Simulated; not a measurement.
# Ir3LaSn2, PBE0: a self-consistent calculation at fixed positions

Program: an electronic-structure code (development build), plane waves with its own PAW datasets. The cell is a known structure type with other elements put in, then strained and with its atoms displaced. It was generated, and needn't be a real material.

## Input

Lengths are in Å, energies in eV and positions fractional. Keys for the starting density, mixing and convergence are left out.

```yaml
crystal:
  lattice:
    - [5.686315, 0.32036, 0.081644]
    - [-2.565718, 5.079941, -0.094264]
    - [0.057069, -0.043135, 4.256275]
  atoms:
    - { symbol: Ir, position: [0.455192, 0.90618, 0.54896] }
    - { symbol: Ir, position: [0.501444, 0.502346, 0.447272] }
    - { symbol: Ir, position: [0.977393, 0.511836, 0.565455] }
    - { symbol: La, position: [0.033598, 0.039158, 0.875813] }
    - { symbol: Sn, position: [0.37188, 0.60117, 0.981755] }
    - { symbol: Sn, position: [0.699519, 0.350902, 0.041603] }
kpoints:
  mp_grid: { grid: [2, 2, 3], shift: [0, 0, 0] }
magnetization:
  spin_polarized: false
scf:
  occupations: { method: fermi_dirac, width: 0.1227 }
hamiltonian:
  pseudopotentials: { kind: paw }
  xc: pbe0
basis:
  ecutwfc: 420
```

## Result

The hybrid ran on the mesh above. Its free energy and density were then corrected to a 4×4×4 mesh, by adding the change that a PBE run showed between the two meshes.

- Free energy: -54110.4618 eV per cell, -9018.4103 eV per atom (its zero depends on the PAW datasets)
- Valence electrons: 90
- k-points at the start of the run: 8
- Spin: not polarised

Electrons near each atom are the smooth valence density's integral over a sphere (radii in Å: Ir 1.40, La 1.40, Sn 1.40). The spheres may overlap, only waves up to 11 Å⁻¹ are summed, and the values aren't ionic charges.

| Atom | Electrons |
|---|---|
| Ir 1 | 16.09 |
| Ir 2 | 16.57 |
| Ir 3 | 16.07 |
| La 4 | 8.15 |
| Sn 5 | 12.93 |
| Sn 6 | 12.69 |

Long-wave Fourier components of the smooth valence density, as its integral over the cell times exp(-iG·r), in electrons:

| h k l | d, Å | Re | Im |
|---|---|---|---|
| 1 0 0 | 5.220 | -17.8 | -0.79 |
| 0 1 0 | 5.215 | -25.1 | 4.88 |
| 1 -1 0 | 4.761 | -10.7 | 3.43 |
| 0 0 1 | 4.254 | -11.7 | 7.90 |
| 0 1 -1 | 3.334 | 6.57 | -15.0 |
| 1 0 1 | 3.324 | 8.83 | 10.5 |
| 1 0 -1 | 3.272 | 0.92 | -5.43 |
| 0 1 1 | 3.260 | -1.13 | -3.42 |
| 1 -1 1 | 3.229 | 5.54 | -5.54 |
| 1 1 0 | 3.119 | 13.2 | -12.1 |
| 1 -1 -1 | 3.118 | 11.0 | 6.99 |
| 2 -1 0 | 2.830 | 6.64 | -12.5 |
| 1 -2 0 | 2.828 | 8.42 | 4.16 |
| 2 0 0 | 2.610 | 20.6 | 8.63 |

This state isn't known to be the ground state.
